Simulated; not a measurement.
# Sc3SnB, r2SCAN: a self-consistent calculation at fixed positions

Program: an electronic-structure code (development build), plane waves with its own PAW datasets. The cell is strained, with displaced atoms. It was generated, and needn't be a real material.

## Input

Lengths are in Å, energies in eV and positions fractional. Keys for the starting density, mixing and convergence are left out.

```yaml
crystal:
  lattice:
    - [4.589727, 0.098061, 0.014929]
    - [0.098061, 4.573483, -0.186878]
    - [0.014929, -0.186878, 4.592849]
  atoms:
    - { symbol: Sc, position: [0.972966, 0.471544, 0.460656] }
    - { symbol: Sc, position: [0.534743, 0.997536, 0.479635] }
    - { symbol: Sc, position: [0.578628, 0.480554, 0.978285] }
    - { symbol: Sn, position: [0.998671, 0.951188, 0.035218] }
    - { symbol: B, position: [0.533984, 0.505091, 0.479797] }
kpoints:
  mp_grid: { grid: [4, 4, 4], shift: [0.0, 0.5, 0.5] }
magnetization:
  spin_polarized: false
scf:
  occupations: { method: gaussian, width: 0.0565 }
  lower_state_search: "off"
hamiltonian:
  pseudopotentials: { kind: paw }
  xc: r2scan
basis:
  ecutwfc: 500
```

## Result

- Free energy: -12619.0888 eV per cell, -2523.8178 eV per atom (its zero depends on the PAW datasets)
- Energy extrapolated to zero smearing: -12619.0885 eV per cell
- Valence electrons: 50
- k-points at the start of the run: 32
- Spin: not polarised

Electrons near each atom are the smooth valence density's integral over a sphere (radii in Å: Sc 1.40, Sn 1.40, B 1.15). The spheres may overlap, only waves up to 11 Å⁻¹ are summed, and the values aren't ionic charges.

| Atom | Electrons |
|---|---|
| Sc 1 | 9.83 |
| Sc 2 | 9.68 |
| Sc 3 | 9.69 |
| Sn 4 | 12.42 |
| B 5 | 3.11 |

Long-wave Fourier components of the smooth valence density, as its integral over the cell times exp(-iG·r), in electrons:

| h k l | d, Å | Re | Im |
|---|---|---|---|
| 1 0 0 | 4.586 | 1.27 | 7.89 |
| 0 0 1 | 4.581 | 0.10 | -4.71 |
| 0 1 0 | 4.559 | -0.21 | 0.99 |
| 0 1 -1 | 3.372 | 2.85 | 4.69 |
| 1 1 0 | 3.305 | 3.52 | -1.18 |
| 1 0 1 | 3.256 | 4.64 | -3.06 |
| 1 0 -1 | 3.227 | 4.38 | 3.50 |
| 1 -1 0 | 3.166 | 2.28 | -5.10 |
| 0 1 1 | 3.107 | 3.33 | 0.99 |
| 1 1 -1 | 2.750 | 21.7 | 0.18 |
| 1 -1 1 | 2.685 | 21.4 | -5.42 |
| 1 1 1 | 2.616 | 21.5 | 2.26 |
| 1 -1 -1 | 2.531 | 20.0 | -7.10 |
| 2 0 0 | 2.293 | 18.3 | -4.98 |

This state isn't known to be the ground state.
